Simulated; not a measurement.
# Na3SO4FH, PBE: a self-consistent calculation at fixed positions

Program: an electronic-structure code (development build), plane waves with its own PAW datasets. The cell is a crystal's, with a point defect. It was generated, and needn't be a real material.

## Input

Lengths are in Å, energies in eV and positions fractional. Keys for the starting density, mixing and convergence are left out.

```yaml
crystal:
  lattice:
    - [4.768135, -0.024227, -0.082335]
    - [-0.173989, 4.876521, 0.006638]
    - [-0.23124, -0.153312, 4.798885]
  atoms:
    - { symbol: Na, position: [0.503615, 0.508546, 0.00504] }
    - { symbol: Na, position: [0.008038, 0.50337, 0.511313] }
    - { symbol: Na, position: [0.483756, 0.009576, 0.496295] }
    - { symbol: S, position: [0.489976, 0.503654, 0.496716] }
    - { symbol: O, position: [0.317806, 0.316571, 0.32801] }
    - { symbol: O, position: [0.657204, 0.654123, 0.33035] }
    - { symbol: O, position: [0.314653, 0.662133, 0.660255] }
    - { symbol: O, position: [0.690968, 0.339288, 0.68101] }
    - { symbol: F, position: [0.001397, 0.994873, 0.002575] }
    - { symbol: H, position: [0.994143, 0.472813, 0.005017] }
kpoints:
  mp_grid: { grid: [4, 4, 4], shift: [0.0, 0.5, 0.0] }
magnetization:
  spin_polarized: false
scf:
  occupations: { method: fermi_dirac }
  lower_state_search: "off"
hamiltonian:
  pseudopotentials: { kind: paw }
  xc: pbe
basis:
  ecutwfc: 420
```

## Result

- Free energy: -8448.0626 eV per cell, -844.8063 eV per atom (its zero depends on the PAW datasets)
- Energy extrapolated to zero smearing: -8448.0361 eV per cell
- Valence electrons: 65
- k-points at the start of the run: 32
- Spin: not polarised

Electrons near each atom are the smooth valence density's integral over a sphere (radii in Å: Na 1.40, S 1.32, O 0.95, F 0.96, H 0.66). The spheres may overlap, only waves up to 11 Å⁻¹ are summed, and the values aren't ionic charges.

| Atom | Electrons |
|---|---|
| Na 1 | 9.63 |
| Na 2 | 10.05 |
| Na 3 | 9.30 |
| S 4 | 11.59 |
| O 5 | 6.16 |
| O 6 | 6.23 |
| O 7 | 6.17 |
| O 8 | 5.98 |
| F 9 | 6.57 |
| H 10 | 0.51 |

Long-wave Fourier components of the smooth valence density, as the integral over the cell of the density times exp(-iG·r), in electrons:

| h k l | d, Å | Re | Im |
|---|---|---|---|
| 0 1 0 | 4.873 | -17.1 | -0.21 |
| 0 0 1 | 4.794 | -14.5 | -0.10 |
| 1 0 0 | 4.754 | -13.4 | -1.58 |
| 1 0 -1 | 3.494 | 7.34 | 0.29 |
| 1 -1 0 | 3.478 | 5.21 | -0.69 |
| 0 1 -1 | 3.473 | 6.02 | 1.16 |
| 0 1 1 | 3.365 | 5.48 | -0.43 |
| 1 1 0 | 3.333 | 5.42 | -1.25 |
| 1 0 1 | 3.269 | 5.55 | 3.60 |
| 1 -1 -1 | 2.851 | 20.4 | 13.2 |
| 1 1 -1 | 2.828 | 20.7 | -11.3 |
| 1 -1 1 | 2.781 | 20.3 | -12.3 |
| 1 1 1 | 2.653 | 19.3 | 10.1 |
| 0 2 0 | 2.437 | 17.6 | -1.95 |

This state isn't known to be the ground state.
